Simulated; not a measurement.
# Ge2Lu2Au2, a composed functional: a self-consistent calculation at fixed positions

Program: an electronic-structure code (development build), plane waves with its own PAW datasets. The cell is a known structure type with other elements put in, at an estimated volume, with no exact symmetry. It was generated, and needn't be a real material.

## Input

Lengths are in Å, energies in eV and positions fractional. Keys for the starting density, mixing and convergence are left out.

```yaml
crystal:
  lattice:
    - [4.36010503, -0.00033892, -0.00202657]
    - [-2.18034671, 3.77375028, 0.00126424]
    - [-0.00329379, 0.00047111, 7.0760131]
  atoms:
    - { symbol: Ge, position: [0.253355, 0.687647, 0.288623] }
    - { symbol: Ge, position: [0.733519, 0.341164, 0.785287] }
    - { symbol: Lu, position: [0.01694, 0.055799, 0.026292] }
    - { symbol: Lu, position: [0.01678, 0.003789, 0.5011] }
    - { symbol: Au, position: [0.346063, 0.710457, 0.733757] }
    - { symbol: Au, position: [0.653001, 0.390538, 0.243758] }
kpoints:
  mp_grid: { grid: [5, 5, 3], shift: [0.0, 0.0, 0.0] }
magnetization:
  spin_polarized: false
scf:
  occupations: { method: fermi_dirac }
  lower_state_search: "off"
hamiltonian:
  pseudopotentials: { kind: paw }
  xc: { exchange: { rpw86: 0.57, rpbe: 0.43 }, correlation: pbe }
basis:
  ecutwfc: 420
```

## Result

- Free energy: -64590.0439 eV per cell, -10765.0073 eV per atom (its zero depends on the PAW datasets)
- Energy extrapolated to zero smearing: -64590.0209 eV per cell
- Valence electrons: 116
- k-points at the start of the run: 38
- Spin: not polarised

Electrons near each atom are the smooth valence density's integral over a sphere (radii in Å: Ge 1.40, Lu 1.40, Au 1.40). The spheres may overlap, only waves up to 11 Å⁻¹ are summed, and the values aren't ionic charges.

| Atom | Electrons |
|---|---|
| Ge 1 | 13.44 |
| Ge 2 | 13.32 |
| Lu 3 | 22.92 |
| Lu 4 | 23.00 |
| Au 5 | 18.11 |
| Au 6 | 18.18 |

Long-wave Fourier components of the smooth valence density, as the integral over the cell of the density times exp(-iG·r), in electrons:

| h k l | d, Å | Re | Im |
|---|---|---|---|
| 0 0 1 | 7.076 | -1.67 | -3.61 |
| 1 -1 0 | 3.776 | 9.19 | -2.79 |
| 1 0 0 | 3.775 | 21.2 | -4.21 |
| 0 1 0 | 3.774 | 13.2 | -1.51 |
| 0 0 2 | 3.538 | -8.67 | -0.56 |
| 1 -1 -1 | 3.332 | 11.9 | 10.8 |
| 1 0 -1 | 3.332 | -0.59 | 9.88 |
| 1 -1 1 | 3.330 | -10.7 | -6.86 |
| 0 1 1 | 3.330 | -5.45 | -9.15 |
| 1 0 1 | 3.330 | 0.59 | 2.67 |
| 0 1 -1 | 3.329 | 2.03 | -14.0 |
| 1 -1 -2 | 2.583 | 47.7 | 17.3 |
| 1 0 -2 | 2.583 | 43.6 | 0.69 |
| 0 1 2 | 2.581 | 45.9 | -16.6 |

This state isn't known to be the ground state.
